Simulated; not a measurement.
# Pd3Tl2Y3, a composed functional: a self-consistent calculation at fixed positions

Program: an electronic-structure code (development build), plane waves with its own PAW datasets. The cell is a crystal's, with a point defect. It was generated, and needn't be a real material.

## Input

Lengths are in Å, energies in eV and positions fractional. Keys for the starting density, mixing and convergence are left out.

```yaml
crystal:
  lattice:
    - [3.974478, 6.80382, 0.039465]
    - [-3.962384, 6.796838, 0.000412]
    - [0.018907, 0.011146, 3.84467]
  atoms:
    - { symbol: Pd, position: [0.990056, 0.980214, 0.49888] }
    - { symbol: Tl, position: [0.241219, 0.757918, 0.029168] }
    - { symbol: Tl, position: [0.986153, 0.239883, 0.986735] }
    - { symbol: Pd, position: [0.330214, 0.329333, 0.025518] }
    - { symbol: Pd, position: [0.65797, 0.680071, 0.964921] }
    - { symbol: "Y", position: [0.588907, 0.391133, 0.549869] }
    - { symbol: "Y", position: [0.419149, 0.978724, 0.486764] }
    - { symbol: "Y", position: [0.007232, 0.595575, 0.4492] }
kpoints:
  mp_grid: { grid: [3, 3, 5], shift: [0.0, 0.0, 0.0] }
magnetization:
  spin_polarized: false
scf:
  occupations: { method: gaussian, width: 0.1398 }
  lower_state_search: "off"
hamiltonian:
  pseudopotentials: { kind: paw }
  xc: { exchange: { b88: 0.24, pbe: 0.76 }, correlation: pbesol }
basis:
  ecutwfc: 420
```

## Result

- Free energy: -55480.5867 eV per cell, -6935.0733 eV per atom (its zero depends on the PAW datasets)
- Energy extrapolated to zero smearing: -55480.5539 eV per cell
- Valence electrons: 113
- k-points at the start of the run: 23
- Spin: not polarised

Electrons near each atom are the smooth valence density's integral over a sphere (radii in Å: Pd 1.40, Tl 1.40, Y 1.40). The spheres may overlap, only waves up to 11 Å⁻¹ are summed, and the values aren't ionic charges.

| Atom | Electrons |
|---|---|
| Pd 1 | 17.31 |
| Tl 2 | 11.47 |
| Tl 3 | 11.38 |
| Pd 4 | 17.26 |
| Pd 5 | 17.25 |
| Y 6 | 8.76 |
| Y 7 | 8.78 |
| Y 8 | 8.78 |

Long-wave Fourier components of the smooth valence density, as its integral over the cell times exp(-iG·r), in electrons:

| h k l | d, Å | Re | Im |
|---|---|---|---|
| 1 0 0 | 6.860 | 4.74 | -9.95 |
| 0 1 0 | 6.850 | -2.84 | 3.12 |
| 1 1 0 | 6.800 | 6.09 | -7.00 |
| 1 -1 0 | 3.968 | 22.8 | -3.51 |
| 2 1 0 | 3.939 | 35.3 | 0.65 |
| 1 2 0 | 3.934 | 25.3 | -5.45 |
| 0 0 1 | 3.845 | 11.4 | -0.74 |
| 2 0 0 | 3.430 | 12.3 | 0.42 |
| 0 2 0 | 3.425 | -9.27 | 5.76 |
| 2 2 0 | 3.400 | 10.1 | 3.77 |
| 1 0 1 | 3.370 | -20.1 | -11.1 |
| 0 1 -1 | 3.361 | -19.7 | -1.18 |
| 1 1 1 | 3.355 | -8.01 | -8.51 |
| 0 1 1 | 3.345 | -19.7 | -2.57 |

This state isn't known to be the ground state.
